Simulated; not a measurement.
# KRh2P2, CAM-B3LYP: a self-consistent calculation at fixed positions

Program: an electronic-structure code (development build), plane waves with its own PAW datasets. The cell is strained, with displaced atoms. It was generated, and needn't be a real material.

## Input

Lengths are in Å, energies in eV and positions fractional. Keys for the starting density, mixing and convergence are left out.

```yaml
crystal:
  lattice:
    - [0.039376, 3.928446, 0.012074]
    - [3.804376, 0.039376, -0.020098]
    - [1.955474, 1.963726, -6.566391]
  atoms:
    - { symbol: K, position: [0.027683, 0.991153, 0.00539] }
    - { symbol: Rh, position: [0.753984, 0.213656, 0.504672] }
    - { symbol: Rh, position: [0.221338, 0.718804, 0.508005] }
    - { symbol: P, position: [0.344583, 0.384491, 0.284862] }
    - { symbol: P, position: [0.643783, 0.631387, 0.729565] }
kpoints:
  mp_grid: { grid: [3, 3, 2], shift: [0, 0, 0] }
magnetization:
  spin_polarized: false
scf:
  occupations: { method: fermi_dirac }
hamiltonian:
  pseudopotentials: { kind: paw }
  xc: cam_b3lyp
basis:
  ecutwfc: 420
```

## Result

The hybrid ran on the mesh above. Its free energy and density were then corrected to a 5×5×3 mesh, by adding the change that a BLYP run showed between the two meshes.

- Free energy: -15905.3218 eV per cell, -3181.0644 eV per atom (its zero depends on the PAW datasets)
- Valence electrons: 53
- k-points at the start of the run: 10
- Spin: not polarised

Electrons near each atom are the smooth valence density's integral over a sphere (radii in Å: K 1.40, Rh 1.40, P 1.39). The spheres may overlap, only waves up to 11 Å⁻¹ are summed, and the values aren't ionic charges.

| Atom | Electrons |
|---|---|
| K 1 | 7.87 |
| Rh 2 | 16.53 |
| Rh 3 | 16.56 |
| P 4 | 4.73 |
| P 5 | 4.71 |

Long-wave Fourier components of the smooth valence density, as its integral over the cell times exp(-iG·r), in electrons:

| h k l | d, Å | Re | Im |
|---|---|---|---|
| 0 0 1 | 6.562 | -24.3 | 1.02 |
| 1 0 0 | 3.769 | 5.42 | -0.96 |
| 1 0 1 | 3.756 | -0.08 | -1.31 |
| 0 1 1 | 3.664 | 2.42 | 0.27 |
| 0 1 0 | 3.643 | 2.68 | 0.57 |
| 0 0 2 | 3.281 | 24.2 | -1.83 |
| 1 0 -1 | 2.932 | 5.42 | -0.72 |
| 1 0 2 | 2.913 | 9.11 | -1.31 |
| 0 1 2 | 2.885 | 8.39 | -0.35 |
| 0 1 -1 | 2.856 | 7.08 | 0.39 |
| 1 1 1 | 2.761 | -11.7 | -5.83 |
| 1 -1 0 | 2.705 | -12.1 | 1.84 |
| 1 1 2 | 2.548 | 21.7 | 3.12 |
| 1 1 0 | 2.542 | 21.4 | 4.75 |

This state isn't known to be the ground state.
